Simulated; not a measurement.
# S7Cu4Cd2Ge2, PBE: a self-consistent calculation at fixed positions

Program: an electronic-structure code (development build), plane waves with its own PAW datasets. The cell is a crystal's, with a point defect. It was generated, and needn't be a real material.

## Input

Lengths are in Å, energies in eV and positions fractional. Keys for the starting density, mixing and convergence are left out.

```yaml
crystal:
  lattice:
    - [7.976146, -0.008255, -0.000163]
    - [-0.007034, 6.79114, 0.019282]
    - [-0.000133, 0.018529, 6.460229]
  atoms:
    - { symbol: S, position: [0.213917, 0.336928, 0.320513] }
    - { symbol: S, position: [0.280289, 0.658335, 0.862984] }
    - { symbol: S, position: [0.716296, 0.648686, 0.874747] }
    - { symbol: S, position: [0.000342, 0.20938, 0.861962] }
    - { symbol: S, position: [0.500567, 0.804005, 0.326863] }
    - { symbol: Cu, position: [0.24905, 0.297893, 0.986463] }
    - { symbol: Cu, position: [0.259549, 0.683566, 0.507554] }
    - { symbol: Cu, position: [0.746687, 0.310328, 0.000498] }
    - { symbol: Cu, position: [0.722159, 0.669358, 0.493588] }
    - { symbol: S, position: [0.998192, 0.865164, 0.364038] }
    - { symbol: S, position: [0.514323, 0.160552, 0.89053] }
    - { symbol: Cd, position: [0.984053, 0.845132, 0.983231] }
    - { symbol: Cd, position: [0.514822, 0.152512, 0.493842] }
    - { symbol: Ge, position: [0.989239, 0.137404, 0.500103] }
    - { symbol: Ge, position: [0.502213, 0.821575, 0.98535] }
kpoints:
  mp_grid: { grid: [3, 3, 3], shift: [0.5, 0.0, 0.0] }
magnetization:
  spin_polarized: false
scf:
  occupations: { method: fermi_dirac }
  lower_state_search: "off"
hamiltonian:
  pseudopotentials: { kind: paw }
  xc: pbe
basis:
  ecutwfc: 420
```

## Result

- Free energy: -57915.9016 eV per cell, -3861.0601 eV per atom (its zero depends on the PAW datasets)
- Energy extrapolated to zero smearing: -57915.8778 eV per cell
- Valence electrons: 186
- k-points at the start of the run: 14
- Spin: not polarised

Electrons near each atom are the smooth valence density's integral over a sphere (radii in Å: S 1.32, Cu 1.40, Cd 1.40, Ge 1.40). The spheres may overlap, only waves up to 11 Å⁻¹ are summed, and the values aren't ionic charges.

| Atom | Electrons |
|---|---|
| S 1 | 5.26 |
| S 2 | 5.36 |
| S 3 | 5.39 |
| S 4 | 5.40 |
| S 5 | 5.45 |
| Cu 6 | 18.69 |
| Cu 7 | 18.36 |
| Cu 8 | 18.45 |
| Cu 9 | 18.29 |
| S 10 | 5.54 |
| S 11 | 5.37 |
| Cd 12 | 18.68 |
| Cd 13 | 18.57 |
| Ge 14 | 13.03 |
| Ge 15 | 13.29 |

Long-wave Fourier components of the smooth valence density, as its integral over the cell times exp(-iG·r), in electrons:

| h k l | d, Å | Re | Im |
|---|---|---|---|
| 1 0 0 | 7.976 | -5.42 | -0.36 |
| 0 1 0 | 6.791 | 7.25 | 3.48 |
| 0 0 1 | 6.460 | 5.86 | 5.45 |
| 1 -1 0 | 5.176 | 7.62 | 1.39 |
| 1 1 0 | 5.165 | 2.58 | 3.43 |
| 1 0 -1 | 5.020 | 11.8 | 1.71 |
| 1 0 1 | 5.020 | 9.62 | 2.42 |
| 0 1 1 | 4.694 | -0.17 | -20.3 |
| 0 1 -1 | 4.667 | -2.60 | -16.3 |
| 1 -1 -1 | 4.048 | 5.33 | -0.29 |
| 1 1 1 | 4.043 | 0.67 | 3.72 |
| 1 -1 1 | 4.031 | 6.45 | -5.51 |
| 1 1 -1 | 4.026 | -0.53 | -3.52 |
| 2 0 0 | 3.988 | -6.41 | -5.48 |

This state isn't known to be the ground state.
